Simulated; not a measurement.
# Rh5Sr2B4, a composed functional: a self-consistent calculation at fixed positions

Program: an electronic-structure code (development build), plane waves with its own PAW datasets. The cell is strained, with displaced atoms. It was generated, and needn't be a real material.

## Input

Lengths are in Å, energies in eV and positions fractional. Keys for the starting density, mixing and convergence are left out.

```yaml
crystal:
  lattice:
    - [-5.613543, 0.011146, 0.101359]
    - [2.700369, -0.07725, 5.801083]
    - [2.7967, 4.938671, -0.112374]
  atoms:
    - { symbol: Rh, position: [0.222986, 0.542129, 0.462183] }
    - { symbol: Rh, position: [0.799014, 0.523666, 0.499951] }
    - { symbol: Rh, position: [0.022436, 0.983504, 0.480464] }
    - { symbol: Rh, position: [0.500588, 0.017037, 0.489208] }
    - { symbol: Rh, position: [0.507564, 0.977563, 0.021171] }
    - { symbol: Sr, position: [0.157237, 0.243534, 0.01409] }
    - { symbol: Sr, position: [0.863057, 0.685967, 0.027054] }
    - { symbol: B, position: [0.443729, 0.261139, 0.685305] }
    - { symbol: B, position: [0.794878, 0.286809, 0.297417] }
    - { symbol: B, position: [0.540156, 0.765461, 0.367977] }
    - { symbol: B, position: [0.207376, 0.74878, 0.680948] }
kpoints:
  mp_grid: { grid: [4, 3, 4], shift: [0.5, 0.5, 0.5] }
magnetization:
  spin_polarized: false
scf:
  occupations: { method: fermi_dirac }
  lower_state_search: "off"
hamiltonian:
  pseudopotentials: { kind: paw }
  xc: { exchange: { rpbe: 0.31, rpw86: 0.69 }, correlation: pbesol }
basis:
  ecutwfc: 420
```

## Result

- Free energy: -40015.3502 eV per cell, -3637.7591 eV per atom (its zero depends on the PAW datasets)
- Energy extrapolated to zero smearing: -40015.2765 eV per cell
- Valence electrons: 117
- k-points at the start of the run: 24
- Spin: not polarised

Electrons near each atom are the smooth valence density's integral over a sphere (radii in Å: Rh 1.40, Sr 1.40, B 1.15). The spheres may overlap, only waves up to 11 Å⁻¹ are summed, and the values aren't ionic charges.

| Atom | Electrons |
|---|---|
| Rh 1 | 16.84 |
| Rh 2 | 16.74 |
| Rh 3 | 16.59 |
| Rh 4 | 16.58 |
| Rh 5 | 16.50 |
| Sr 6 | 8.14 |
| Sr 7 | 8.28 |
| B 8 | 2.61 |
| B 9 | 2.91 |
| B 10 | 3.15 |
| B 11 | 3.33 |

Long-wave Fourier components of the smooth valence density, as its integral over the cell times exp(-iG·r), in electrons:

| h k l | d, Å | Re | Im |
|---|---|---|---|
| 0 1 0 | 5.848 | 12.1 | 7.65 |
| 0 0 1 | 4.943 | -32.0 | -9.52 |
| 1 0 -1 | 4.567 | -12.0 | 3.12 |
| 1 0 0 | 4.543 | -2.12 | -2.42 |
| 1 -1 0 | 4.480 | -16.0 | -6.13 |
| 1 -1 -1 | 4.428 | -1.48 | 3.60 |
| 0 1 -1 | 3.822 | 8.67 | -3.90 |
| 0 1 1 | 3.730 | 10.8 | -5.16 |
| 1 1 -1 | 3.111 | -15.1 | -5.39 |
| 1 1 0 | 3.077 | -21.3 | -0.85 |
| 1 -2 0 | 3.020 | -7.84 | 4.47 |
| 1 -2 -1 | 2.980 | -19.5 | 10.3 |
| 0 2 0 | 2.924 | 36.8 | -8.17 |
| 2 -1 -1 | 2.805 | -14.5 | 3.71 |

This state isn't known to be the ground state.
